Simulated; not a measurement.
# C2ONH7, r2SCAN: a self-consistent calculation at fixed positions

Program: an electronic-structure code (development build), plane waves with its own PAW datasets. The system is an isolated atom, molecule or cluster in a periodic box.

## Input

Lengths are in Å, energies in eV and positions fractional. Keys for the starting density, mixing and convergence are left out.

```yaml
crystal:
  lattice:
    - [9.089097, 0.0, 0.0]
    - [0.0, 10.469716, 0.0]
    - [0.0, 0.0, 11.540187]
  atoms:
    - { symbol: C, position: [0.525105192, 0.588469334, 0.629525529] }
    - { symbol: O, position: [0.592587125, 0.501463356, 0.559818122] }
    - { symbol: C, position: [0.494237671, 0.42863474, 0.478623836] }
    - { symbol: "N", position: [0.471761557, 0.501950776, 0.38005716] }
    - { symbol: H, position: [0.47528424, 0.642285726, 0.550618187] }
    - { symbol: H, position: [0.433552533, 0.550805156, 0.668733783] }
    - { symbol: H, position: [0.580599646, 0.646311795, 0.679120004] }
    - { symbol: H, position: [0.407412875, 0.402942563, 0.518797968] }
    - { symbol: H, position: [0.556355951, 0.353688205, 0.452640307] }
    - { symbol: H, position: [0.415774255, 0.440173711, 0.320879996] }
    - { symbol: H, position: [0.561874006, 0.545221271, 0.353069476] }
kpoints:
  mp_grid: { grid: [1, 1, 1], shift: [0.0, 0.0, 0.0] }
magnetization:
  spin_polarized: false
scf:
  occupations: { method: fixed }
  lower_state_search: "off"
hamiltonian:
  pseudopotentials: { kind: paw }
  xc: r2scan
basis:
  ecutwfc: 500
```

## Result

- Free energy: -1566.3871 eV per cell, -142.3988 eV per atom (its zero depends on the PAW datasets)
- Valence electrons: 26
- k-points at the start of the run: 1
- Spin: not polarised

Electrons near each atom are the smooth valence density's integral over a sphere (radii in Å: C 1.06, O 0.95, N 1.02, H 0.66). The spheres may overlap, only waves up to 11 Å⁻¹ are summed, and the values aren't ionic charges.

| Atom | Electrons |
|---|---|
| C 1 | 5.06 |
| O 2 | 5.99 |
| C 3 | 5.09 |
| N 4 | 5.59 |
| H 5 | 0.82 |
| H 6 | 0.98 |
| H 7 | 1.04 |
| H 8 | 1.09 |
| H 9 | 1.01 |
| H 10 | 0.87 |
| H 11 | 1.02 |

Long-wave Fourier components of the smooth valence density, as its integral over the cell times exp(-iG·r), in electrons:

| h k l | d, Å | Re | Im |
|---|---|---|---|
| 0 0 1 | 11.540 | -20.3 | 1.40 |
| 0 1 0 | 10.470 | -22.7 | 1.00 |
| 1 0 0 | 9.089 | -23.0 | 2.47 |
| 0 1 1 | 7.754 | 14.8 | -0.55 |
| 0 1 -1 | 7.754 | 20.6 | 0.81 |
| 1 0 1 | 7.140 | 15.6 | -3.28 |
| 1 0 -1 | 7.140 | 20.1 | -1.35 |
| 1 1 0 | 6.864 | 19.4 | -3.16 |
| 1 -1 0 | 6.864 | 20.6 | -1.30 |
| 1 1 1 | 5.899 | -10.6 | 2.10 |
| 1 1 -1 | 5.899 | -19.9 | 2.07 |
| 1 -1 1 | 5.899 | -16.5 | 2.90 |
| 1 -1 -1 | 5.899 | -15.3 | 1.62 |
| 0 0 2 | 5.770 | 8.09 | -2.04 |

This state isn't known to be the ground state.
